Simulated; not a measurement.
# O8Lu2V2, a composed functional +U: a self-consistent calculation at fixed positions

Program: an electronic-structure code (development build), plane waves with its own PAW datasets. The cell is strained, with displaced atoms. It was generated, and needn't be a real material.

## Input

Lengths are in Å, energies in eV and positions fractional. Keys for the starting density, mixing and convergence are left out.

```yaml
crystal:
  lattice:
    - [-3.46142759, 3.61739478, 3.01984129]
    - [3.52319566, -3.67342426, 3.15324369]
    - [3.54239257, 3.75438925, -3.0832931]
  atoms:
    - { symbol: O, position: [0.56751724, 0.36554619, 0.20352162] }
    - { symbol: O, position: [0.10040039, 0.42309448, 0.32004181] }
    - { symbol: O, position: [0.14852317, 0.32571554, 0.8074106] }
    - { symbol: O, position: [0.11456182, 0.79308334, 0.6987361] }
    - { symbol: O, position: [0.19643967, 0.8970143, 0.33433462] }
    - { symbol: O, position: [0.66597492, 0.44841221, 0.8141784] }
    - { symbol: O, position: [0.59200076, 0.90013486, 0.70120565] }
    - { symbol: O, position: [0.65705294, 0.85301266, 0.20616095] }
    - { symbol: Lu, position: [0.97438735, 0.98564649, 0.00372277] }
    - { symbol: Lu, position: [0.76897052, 0.24331415, 0.5080056] }
    - { symbol: V, position: [0.4988036, 0.52671697, 0.99499218] }
    - { symbol: V, position: [0.23826838, 0.7614376, 0.4985027] }
kpoints:
  mp_grid: { grid: [4, 4, 4], shift: [0.5, 0.5, 0.0] }
magnetization:
  spin_polarized: false
scf:
  occupations: { method: fermi_dirac }
  lower_state_search: "off"
hamiltonian:
  pseudopotentials: { kind: paw }
  xc: { exchange: { rpbe: 0.3, b88: 0.7 }, correlation: lda }
  hubbard:
    projectors: all-electron-ortho-atomic
    sites: [{ species: V, l: d, u_eff: 4.91 }]
basis:
  ecutwfc: 420
```

## Result

- Free energy: -40186.2546 eV per cell, -3348.8545 eV per atom (its zero depends on the PAW datasets)
- Energy extrapolated to zero smearing: -40186.2546 eV per cell
- Valence electrons: 124
- k-points at the start of the run: 32
- Spin: not polarised

Electrons near each atom are the smooth valence density's integral over a sphere (radii in Å: O 0.95, Lu 1.40, V 1.40). The spheres may overlap, only waves up to 11 Å⁻¹ are summed, and the values aren't ionic charges.

| Atom | Electrons |
|---|---|
| O 1 | 5.63 |
| O 2 | 5.86 |
| O 3 | 5.82 |
| O 4 | 5.96 |
| O 5 | 6.03 |
| O 6 | 5.77 |
| O 7 | 5.76 |
| O 8 | 5.93 |
| Lu 9 | 22.73 |
| Lu 10 | 22.84 |
| V 11 | 14.90 |
| V 12 | 16.61 |

Eigenvalues of the Hubbard occupation matrices (for one spin):

- V 11 3d: 0.28 0.28 0.34 0.35 0.36
- V 12 3d: 0.29 0.29 0.34 0.37 0.39

Long-wave Fourier components of the smooth valence density, as its integral over the cell times exp(-iG·r), in electrons:

| h k l | d, Å | Re | Im |
|---|---|---|---|
| 0 0 1 | 5.158 | -1.41 | 1.23 |
| 1 -1 0 | 5.042 | -1.34 | 4.55 |
| 0 1 -1 | 4.774 | 3.97 | 9.57 |
| 0 1 0 | 4.695 | 9.42 | -4.01 |
| 1 0 0 | 4.690 | 11.6 | 11.8 |
| 1 0 -1 | 4.601 | 3.62 | -2.05 |
| 1 -1 1 | 3.685 | 60.5 | -0.27 |
| 1 -1 -1 | 3.532 | 59.7 | 2.70 |
| 1 1 -1 | 3.086 | -2.79 | 3.74 |
| 0 1 -2 | 2.917 | 6.53 | 0.45 |
| 1 0 1 | 2.901 | 0.84 | 0.34 |
| 1 -2 1 | 2.897 | 8.68 | -0.02 |
| 0 1 1 | 2.862 | 3.63 | 6.04 |
| 1 -2 0 | 2.840 | -0.14 | -4.16 |

This state isn't known to be the ground state.
